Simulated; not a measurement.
# Si16Re7, a composed functional: a self-consistent calculation at fixed positions

Program: an electronic-structure code (development build), plane waves with its own PAW datasets. The cell is a crystal's, with a point defect. It was generated, and needn't be a real material.

## Input

Lengths are in Å, energies in eV and positions fractional. Keys for the starting density, mixing and convergence are left out.

```yaml
crystal:
  lattice:
    - [0.072311, 6.508859, 0.001428]
    - [4.633915, -1.572386, 3.855117]
    - [7.681658, 1.716272, -3.745421]
  atoms:
    - { symbol: Si, position: [0.171812, 0.933486, 0.252051] }
    - { symbol: Si, position: [0.177065, 0.425509, 0.747664] }
    - { symbol: Si, position: [0.173115, 0.661988, 0.003413] }
    - { symbol: Si, position: [0.178013, 0.172697, 0.500581] }
    - { symbol: Si, position: [0.676305, 0.925844, 0.253449] }
    - { symbol: Si, position: [0.664119, 0.404742, 0.745563] }
    - { symbol: Si, position: [0.674176, 0.673285, 0.995833] }
    - { symbol: Si, position: [0.685017, 0.181962, 0.487668] }
    - { symbol: Si, position: [0.337626, 0.842343, 0.49913] }
    - { symbol: Si, position: [0.336808, 0.309654, 0.010097] }
    - { symbol: Si, position: [0.321339, 0.581173, 0.263681] }
    - { symbol: Si, position: [0.339685, 0.083144, 0.75018] }
    - { symbol: Si, position: [0.833177, 0.824454, 0.500404] }
    - { symbol: Si, position: [0.815313, 0.325705, 0.01454] }
    - { symbol: Si, position: [0.818927, 0.576316, 0.254221] }
    - { symbol: Si, position: [0.822752, 0.067146, 0.75574] }
    - { symbol: Re, position: [0.006962, 0.004281, 0.998696] }
    - { symbol: Re, position: [0.993309, 0.499276, 0.490849] }
    - { symbol: Re, position: [0.024557, 0.256261, 0.246515] }
    - { symbol: Re, position: [0.521823, 0.009612, 0.002866] }
    - { symbol: Re, position: [0.505478, 0.512134, 0.499602] }
    - { symbol: Re, position: [0.493503, 0.735682, 0.764368] }
    - { symbol: Re, position: [0.518093, 0.265375, 0.243261] }
kpoints:
  mp_grid: { grid: [3, 3, 3], shift: [0.5, 0.5, 0.0] }
magnetization:
  spin_polarized: false
scf:
  occupations: { method: gaussian, width: 0.1854 }
  lower_state_search: "off"
hamiltonian:
  pseudopotentials: { kind: paw }
  xc: { exchange: pbe, correlation: vwn5 }
basis:
  ecutwfc: 420
```

## Result

- Free energy: -87086.7867 eV per cell, -3786.3820 eV per atom (its zero depends on the PAW datasets)
- Energy extrapolated to zero smearing: -87086.6891 eV per cell
- Valence electrons: 169
- k-points at the start of the run: 14
- Spin: not polarised

Electrons near each atom are the smooth valence density's integral over a sphere (radii in Å: Si 1.40, Re 1.40). The spheres may overlap, only waves up to 11 Å⁻¹ are summed, and the values aren't ionic charges.

| Atom | Electrons |
|---|---|
| Si 1 | 4.10 |
| Si 2 | 3.78 |
| Si 3 | 3.85 |
| Si 4 | 3.88 |
| Si 5 | 4.10 |
| Si 6 | 3.96 |
| Si 7 | 3.95 |
| Si 8 | 4.04 |
| Si 9 | 3.80 |
| Si 10 | 4.21 |
| Si 11 | 4.10 |
| Si 12 | 3.84 |
| Si 13 | 3.88 |
| Si 14 | 4.10 |
| Si 15 | 4.14 |
| Si 16 | 3.88 |
| Re 17 | 14.04 |
| Re 18 | 14.15 |
| Re 19 | 14.21 |
| Re 20 | 14.19 |
| Re 21 | 14.20 |
| Re 22 | 14.08 |
| Re 23 | 14.29 |

Long-wave Fourier components of the smooth valence density, as the integral over the cell of the density times exp(-iG·r), in electrons:

| h k l | d, Å | Re | Im |
|---|---|---|---|
| 0 0 1 | 7.774 | 1.63 | -15.3 |
| 1 0 0 | 5.986 | -13.4 | 1.51 |
| 0 1 1 | 5.744 | 12.3 | -0.57 |
| 1 0 1 | 5.697 | -1.23 | -12.7 |
| 0 1 0 | 5.506 | -2.35 | -13.3 |
| 1 -1 0 | 4.989 | 1.79 | 11.8 |
| 1 -1 -1 | 4.422 | 11.3 | 0.74 |
| 1 0 -1 | 4.149 | -1.50 | 11.7 |
| 0 1 2 | 4.058 | -1.61 | 9.38 |
| 1 -1 1 | 4.007 | -10.5 | 1.62 |
| 1 1 1 | 3.914 | 9.95 | 4.46 |
| 0 0 2 | 3.887 | 10.5 | 1.87 |
| 1 0 2 | 3.869 | 10.2 | 2.66 |
| 0 1 -1 | 3.814 | 58.4 | -2.65 |

This state isn't known to be the ground state.
